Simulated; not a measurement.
# Mg2Sb2EuAl2Li2Si2, r2SCAN: a self-consistent calculation at fixed positions

Program: an electronic-structure code (development build), plane waves with its own PAW datasets. The cell is a stack of two films. It was generated, and needn't be a real material.

## Input

Lengths are in Å, energies in eV and positions fractional. Keys for the starting density, mixing and convergence are left out.

```yaml
crystal:
  lattice:
    - [4.563816, 0.058384, 0.061481]
    - [-2.231346, 3.791135, 0.012055]
    - [0.210923, 0.169532, 15.63339]
  atoms:
    - { symbol: Mg, position: [0.705038, 0.670144, 0.293472] }
    - { symbol: Mg, position: [0.11176, 0.365549, 0.145244] }
    - { symbol: Sb, position: [0.042588, 0.312996, 0.334575] }
    - { symbol: Sb, position: [0.796974, 0.676678, 0.07074] }
    - { symbol: Eu, position: [0.338489, 0.992195, 0.473239] }
    - { symbol: Al, position: [0.784919, 0.629684, 0.715854] }
    - { symbol: Al, position: [0.160909, 0.326395, 0.917894] }
    - { symbol: Li, position: [0.136574, 0.302117, 0.617056] }
    - { symbol: Li, position: [0.449888, 0.970032, 0.810782] }
    - { symbol: Si, position: [0.188916, 0.369115, 0.779817] }
    - { symbol: Si, position: [0.436963, 0.975396, 0.967271] }
kpoints:
  mp_grid: { grid: [5, 5, 2], shift: [0.0, 0.5, 0.5] }
magnetization:
  spin_polarized: false
scf:
  occupations: { method: fermi_dirac }
  lower_state_search: standard
hamiltonian:
  pseudopotentials: { kind: paw }
  xc: r2scan
basis:
  ecutwfc: 500
```

## Result

- Free energy: -28392.0856 eV per cell, -2581.0987 eV per atom (its zero depends on the PAW datasets)
- Energy extrapolated to zero smearing: -28391.9370 eV per cell
- Valence electrons: 87
- k-points at the start of the run: 25
- Spin: not polarised

Electrons near each atom are the smooth valence density's integral over a sphere (radii in Å: Mg 1.40, Sb 1.40, Eu 1.40, Al 1.40, Li 1.40, Si 1.40). The spheres may overlap, only waves up to 11 Å⁻¹ are summed, and the values aren't ionic charges.

| Atom | Electrons |
|---|---|
| Mg 1 | 9.02 |
| Mg 2 | 8.89 |
| Sb 3 | 13.37 |
| Sb 4 | 13.14 |
| Eu 5 | 14.66 |
| Al 6 | 1.80 |
| Al 7 | 2.21 |
| Li 8 | 2.59 |
| Li 9 | 2.92 |
| Si 10 | 3.47 |
| Si 11 | 3.10 |

Long-wave Fourier components of the smooth valence density, as its integral over the cell times exp(-iG·r), in electrons:

| h k l | d, Å | Re | Im |
|---|---|---|---|
| 0 0 1 | 15.626 | -1.87 | -25.5 |
| 0 0 2 | 7.813 | 3.38 | 5.02 |
| 0 0 3 | 5.209 | 2.81 | -15.7 |
| 1 0 0 | 3.961 | 10.5 | -4.80 |
| 0 0 4 | 3.907 | -1.40 | -16.2 |
| 1 -1 0 | 3.873 | 6.44 | 2.85 |
| 1 0 1 | 3.871 | 11.5 | 2.10 |
| 0 1 0 | 3.819 | -5.57 | -1.63 |
| 1 0 -1 | 3.809 | -1.65 | 25.8 |
| 1 -1 1 | 3.769 | 15.7 | -6.15 |
| 1 -1 -1 | 3.749 | 2.29 | 10.2 |
| 0 1 1 | 3.728 | -13.3 | 19.0 |
| 0 1 -1 | 3.691 | -12.5 | -2.79 |
| 1 0 2 | 3.583 | -3.00 | -11.4 |

This state isn't known to be the ground state.
